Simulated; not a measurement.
# Sc10Pb6, a composed functional: a self-consistent calculation at fixed positions

Program: an electronic-structure code (development build), plane waves with its own PAW datasets. The cell is strained, with displaced atoms. It was generated, and needn't be a real material.

## Input

Lengths are in Å, energies in eV and positions fractional. Keys for the starting density, mixing and convergence are left out.

```yaml
crystal:
  lattice:
    - [8.195202, 0.209031, -0.091676]
    - [-3.916574, 7.351136, 0.090554]
    - [-0.066675, 0.037553, 6.198537]
  atoms:
    - { symbol: Sc, position: [0.326542, 0.674127, 0.998258] }
    - { symbol: Sc, position: [0.65925, 0.34894, 0.502184] }
    - { symbol: Sc, position: [0.676203, 0.331793, 0.995757] }
    - { symbol: Sc, position: [0.316074, 0.65318, 0.498555] }
    - { symbol: Pb, position: [0.597022, 0.989468, 0.238016] }
    - { symbol: Pb, position: [0.619431, 0.602333, 0.761871] }
    - { symbol: Pb, position: [0.001062, 0.610526, 0.244353] }
    - { symbol: Pb, position: [0.393387, 0.999172, 0.751562] }
    - { symbol: Pb, position: [0.396979, 0.39073, 0.250607] }
    - { symbol: Pb, position: [0.011731, 0.398318, 0.750584] }
    - { symbol: Sc, position: [0.246192, 0.997281, 0.272254] }
    - { symbol: Sc, position: [0.248372, 0.234102, 0.730893] }
    - { symbol: Sc, position: [0.994522, 0.231529, 0.260766] }
    - { symbol: Sc, position: [0.760038, 0.002521, 0.757753] }
    - { symbol: Sc, position: [0.755343, 0.758665, 0.269326] }
    - { symbol: Sc, position: [0.986919, 0.759492, 0.752548] }
kpoints:
  mp_grid: { grid: [3, 3, 3], shift: [0.5, 0.5, 0.0] }
magnetization:
  spin_polarized: false
scf:
  occupations: { method: fermi_dirac }
  lower_state_search: "off"
hamiltonian:
  pseudopotentials: { kind: paw }
  xc: { exchange: rpbe, correlation: pbe }
basis:
  ecutwfc: 420
```

## Result

- Free energy: -92937.1156 eV per cell, -5808.5697 eV per atom (its zero depends on the PAW datasets)
- Energy extrapolated to zero smearing: -92936.9137 eV per cell
- Valence electrons: 194
- k-points at the start of the run: 14
- Spin: not polarised

Electrons near each atom are the smooth valence density's integral over a sphere (radii in Å: Sc 1.40, Pb 1.40). The spheres may overlap, only waves up to 11 Å⁻¹ are summed, and the values aren't ionic charges.

| Atom | Electrons |
|---|---|
| Sc 1 | 9.58 |
| Sc 2 | 9.60 |
| Sc 3 | 9.58 |
| Sc 4 | 9.56 |
| Pb 5 | 12.33 |
| Pb 6 | 12.36 |
| Pb 7 | 12.34 |
| Pb 8 | 12.34 |
| Pb 9 | 12.33 |
| Pb 10 | 12.32 |
| Sc 11 | 9.44 |
| Sc 12 | 9.48 |
| Sc 13 | 9.38 |
| Sc 14 | 9.39 |
| Sc 15 | 9.47 |
| Sc 16 | 9.47 |

Long-wave Fourier components of the smooth valence density, as its integral over the cell times exp(-iG·r), in electrons:

| h k l | d, Å | Re | Im |
|---|---|---|---|
| 0 1 0 | 7.448 | -12.1 | 1.36 |
| 1 0 0 | 7.330 | -11.4 | -0.14 |
| 1 -1 0 | 7.028 | -11.1 | -2.94 |
| 0 0 1 | 6.197 | -1.29 | 0.51 |
| 0 1 1 | 4.794 | 1.90 | 0.75 |
| 1 0 -1 | 4.765 | -0.10 | 2.21 |
| 0 1 -1 | 4.734 | -0.45 | 2.32 |
| 1 -1 -1 | 4.707 | -5.81 | 1.03 |
| 1 0 1 | 4.701 | -2.02 | 4.25 |
| 1 -1 1 | 4.591 | -2.98 | 2.25 |
| 1 1 0 | 4.343 | -10.5 | 0.51 |
| 1 -2 0 | 4.154 | -8.68 | 3.95 |
| 2 -1 0 | 4.093 | -6.66 | 6.13 |
| 0 2 0 | 3.724 | -0.50 | 0.17 |

This state isn't known to be the ground state.
